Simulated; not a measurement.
# MgRb, a composed functional: a self-consistent calculation at fixed positions

Program: an electronic-structure code (development build), plane waves with its own PAW datasets. The system is an isolated atom, molecule or cluster in a periodic box.

## Input

Lengths are in Å, energies in eV and positions fractional. Keys for the starting density, mixing and convergence are left out.

```yaml
crystal:
  lattice:
    - [13.723532, 0.0, 0.0]
    - [0.0, 11.696992, 0.0]
    - [0.0, 0.0, 12.434258]
  atoms:
    - { symbol: Mg, position: [0.606156083, 0.479346117, 0.5645549], spin: 0.5 }
    - { symbol: Rb, position: [0.393843917, 0.520653883, 0.4354451], spin: 0.5 }
kpoints:
  mp_grid: { grid: [1, 1, 1], shift: [0, 0, 0] }
magnetization:
  spin_polarized: true
scf:
  occupations: { method: fermi_dirac, width: 0.0506 }
hamiltonian:
  pseudopotentials: { kind: paw }
  xc:
    exchange: pbe
    correlation: pbe
    exx: { coeff: 0.493, omega: 0.221 }
basis:
  ecutwfc: 420
```

## Result

- Free energy: -5194.2531 eV per cell, -2597.1266 eV per atom (its zero depends on the PAW datasets)
- Energy extrapolated to zero smearing: -5194.2531 eV per cell
- Valence electrons: 19
- k-points at the start of the run: 1
- Spin: collinear
- Total spin moment of the cell: about 1.0 μB

Electrons near each atom are the smooth valence density's integral over a sphere (radii in Å: Mg 1.40, Rb 1.40). The spheres may overlap, only waves up to 11 Å⁻¹ are summed, and the values aren't ionic charges. The spin moments are the program's own, from other spheres that don't overlap.

| Atom | Electrons | Spin moment, μB |
|---|---|---|
| Mg 1 | 8.72 | 0.08 |
| Rb 2 | 7.45 | 0.06 |

Long-wave Fourier components of the smooth valence density, as its integral over the cell times exp(-iG·r), in electrons:

| h k l | d, Å | Re | Im |
|---|---|---|---|
| 1 0 0 | 13.723 | -14.3 | 0.86 |
| 0 0 1 | 12.434 | -16.6 | 0.57 |
| 0 1 0 | 11.697 | -17.9 | -0.19 |
| 1 0 1 | 9.214 | 8.30 | -1.36 |
| 1 0 -1 | 9.214 | 16.9 | -0.42 |
| 1 1 0 | 8.902 | 14.9 | -0.83 |
| 1 -1 0 | 8.902 | 12.1 | -1.15 |
| 0 1 1 | 8.520 | 16.6 | -0.45 |
| 0 1 -1 | 8.520 | 14.8 | 0.84 |
| 1 1 1 | 7.238 | -9.79 | 1.40 |
| 1 1 -1 | 7.238 | -16.6 | 0.23 |
| 1 -1 1 | 7.238 | -6.00 | 1.60 |
| 1 -1 -1 | 7.238 | -15.4 | 0.67 |
| 2 0 0 | 6.862 | 3.86 | -1.67 |

This state isn't known to be the ground state.
